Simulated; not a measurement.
# Cr4O6, r2SCAN: a self-consistent calculation at fixed positions

Program: an electronic-structure code (development build), plane waves with its own PAW datasets. The cell is strained, with displaced atoms. It was generated, and needn't be a real material.

## Input

Lengths are in Å, energies in eV and positions fractional. Keys for the starting density, mixing and convergence are left out.

```yaml
crystal:
  lattice:
    - [5.47523534, -0.00105685, 0.00511983]
    - [3.13959623, 4.50076041, -0.00918315]
    - [3.14405178, 1.62887994, 4.17666772]
  atoms:
    - { symbol: Cr, position: [0.11546941, 0.09730595, 0.10452433] }
    - { symbol: Cr, position: [0.41188616, 0.38250649, 0.40461026] }
    - { symbol: Cr, position: [0.90242091, 0.8898973, 0.90118] }
    - { symbol: Cr, position: [0.58410553, 0.61984321, 0.60259452] }
    - { symbol: O, position: [0.68933386, 0.79666847, 0.26215202] }
    - { symbol: O, position: [0.2565946, 0.69383603, 0.78488259] }
    - { symbol: O, position: [0.79547412, 0.26292745, 0.69388083] }
    - { symbol: O, position: [0.30199429, 0.19753138, 0.73762512] }
    - { symbol: O, position: [0.74644569, 0.30093494, 0.19724866] }
    - { symbol: O, position: [0.19220239, 0.77100052, 0.2867633] }
kpoints:
  mp_grid: { grid: [4, 4, 4], shift: [0.0, 0.5, 0.0] }
magnetization:
  spin_polarized: false
scf:
  occupations: { method: methfessel_paxton, width: 0.0738 }
  lower_state_search: "off"
hamiltonian:
  pseudopotentials: { kind: paw }
  xc: r2scan
total_charge: -1
basis:
  ecutwfc: 500
```

## Result

- Free energy: -16908.2608 eV per cell, -1690.8261 eV per atom (its zero depends on the PAW datasets)
- Energy extrapolated to zero smearing: -16908.2610 eV per cell
- Valence electrons: 93
- k-points at the start of the run: 32
- Spin: not polarised

Electrons near each atom are the smooth valence density's integral over a sphere (radii in Å: Cr 1.40, O 0.95). The spheres may overlap, only waves up to 11 Å⁻¹ are summed, and the values aren't ionic charges.

| Atom | Electrons |
|---|---|
| Cr 1 | 18.25 |
| Cr 2 | 18.24 |
| Cr 3 | 17.45 |
| Cr 4 | 19.03 |
| O 5 | 6.47 |
| O 6 | 6.68 |
| O 7 | 6.20 |
| O 8 | 6.52 |
| O 9 | 6.43 |
| O 10 | 6.46 |

Long-wave Fourier components of the smooth valence density, as its integral over the cell times exp(-iG·r), in electrons:

| h k l | d, Å | Re | Im |
|---|---|---|---|
| 1 1 1 | 4.634 | -0.94 | 0.18 |
| 0 1 0 | 4.197 | 1.37 | 0.75 |
| 0 0 1 | 4.178 | -1.19 | 0.07 |
| 1 0 0 | 4.175 | -2.26 | -1.13 |
| 1 0 1 | 3.716 | 22.9 | -0.74 |
| 1 1 0 | 3.708 | 20.2 | -1.06 |
| 0 1 1 | 3.705 | 18.8 | -0.92 |
| 1 2 1 | 2.729 | -37.8 | -1.85 |
| 1 1 2 | 2.722 | -36.9 | 0.29 |
| 2 1 1 | 2.721 | -36.0 | 1.00 |
| 0 1 -1 | 2.538 | 24.9 | 2.14 |
| 1 -1 0 | 2.536 | 24.9 | -2.16 |
| 1 0 -1 | 2.525 | 25.2 | 0.11 |
| 2 1 2 | 2.349 | 0.13 | 1.29 |

This state isn't known to be the ground state.
